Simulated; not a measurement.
# Ni2Sn8Ca2, PBE: a self-consistent calculation at fixed positions

Program: an electronic-structure code (development build), plane waves with its own PAW datasets. The cell is a known structure type with other elements put in, then strained and with its atoms displaced. It was generated, and needn't be a real material.

## Input

Lengths are in Å, energies in eV and positions fractional. Keys for the starting density, mixing and convergence are left out.

```yaml
crystal:
  lattice:
    - [4.362865, -0.04266, -0.098132]
    - [2.261639, -8.161312, 0.142271]
    - [0.162639, 0.168664, -7.059215]
  atoms:
    - { symbol: Ni, position: [0.756361, 0.461908, 0.758067] }
    - { symbol: Ni, position: [0.204409, 0.554439, 0.253587] }
    - { symbol: Sn, position: [0.986141, 0.145073, 0.778169] }
    - { symbol: Sn, position: [0.097825, 0.859863, 0.245503] }
    - { symbol: Sn, position: [0.504854, 0.007744, 0.018556] }
    - { symbol: Sn, position: [0.535452, 0.9825, 0.489737] }
    - { symbol: Ca, position: [0.151232, 0.783849, 0.737832] }
    - { symbol: Ca, position: [0.878531, 0.237146, 0.279873] }
    - { symbol: Sn, position: [0.265576, 0.363268, 0.985111] }
    - { symbol: Sn, position: [0.702035, 0.627202, 0.442389] }
    - { symbol: Sn, position: [0.731531, 0.631366, 0.052981] }
    - { symbol: Sn, position: [0.298972, 0.371501, 0.529362] }
kpoints:
  mp_grid: { grid: [4, 3, 3], shift: [0.5, 0.0, 0.0] }
magnetization:
  spin_polarized: false
scf:
  occupations: { method: fermi_dirac }
  lower_state_search: "off"
hamiltonian:
  pseudopotentials: { kind: paw }
  xc: pbe
basis:
  ecutwfc: 420
```

## Result

- Free energy: -63507.3204 eV per cell, -5292.2767 eV per atom (its zero depends on the PAW datasets)
- Energy extrapolated to zero smearing: -63507.2379 eV per cell
- Valence electrons: 168
- k-points at the start of the run: 18
- Spin: not polarised

Electrons near each atom are the smooth valence density's integral over a sphere (radii in Å: Ni 1.38, Sn 1.40, Ca 1.40). The spheres may overlap, only waves up to 11 Å⁻¹ are summed, and the values aren't ionic charges.

| Atom | Electrons |
|---|---|
| Ni 1 | 17.71 |
| Ni 2 | 18.11 |
| Sn 3 | 12.38 |
| Sn 4 | 12.46 |
| Sn 5 | 12.38 |
| Sn 6 | 12.37 |
| Ca 7 | 8.52 |
| Ca 8 | 8.59 |
| Sn 9 | 12.45 |
| Sn 10 | 12.51 |
| Sn 11 | 12.51 |
| Sn 12 | 12.41 |

Long-wave Fourier components of the smooth valence density, as its integral over the cell times exp(-iG·r), in electrons:

| h k l | d, Å | Re | Im |
|---|---|---|---|
| 0 1 0 | 8.132 | -23.7 | 1.68 |
| 0 0 1 | 7.048 | 0.93 | -7.35 |
| 0 1 -1 | 5.457 | -18.5 | -4.19 |
| 0 1 1 | 5.204 | 20.7 | -1.44 |
| 1 1 0 | 4.233 | -11.6 | -4.88 |
| 1 0 0 | 4.188 | 4.10 | -2.68 |
| 0 2 0 | 4.066 | 24.9 | 0.39 |
| 1 0 1 | 3.693 | -12.7 | -1.75 |
| 1 1 1 | 3.682 | 21.2 | 2.10 |
| 0 2 -1 | 3.597 | 10.9 | -3.80 |
| 1 1 -1 | 3.578 | -28.0 | -6.62 |
| 0 0 2 | 3.524 | -9.16 | 4.02 |
| 1 0 -1 | 3.514 | 20.5 | -0.68 |
| 0 2 1 | 3.451 | -10.1 | -3.64 |

This state isn't known to be the ground state.
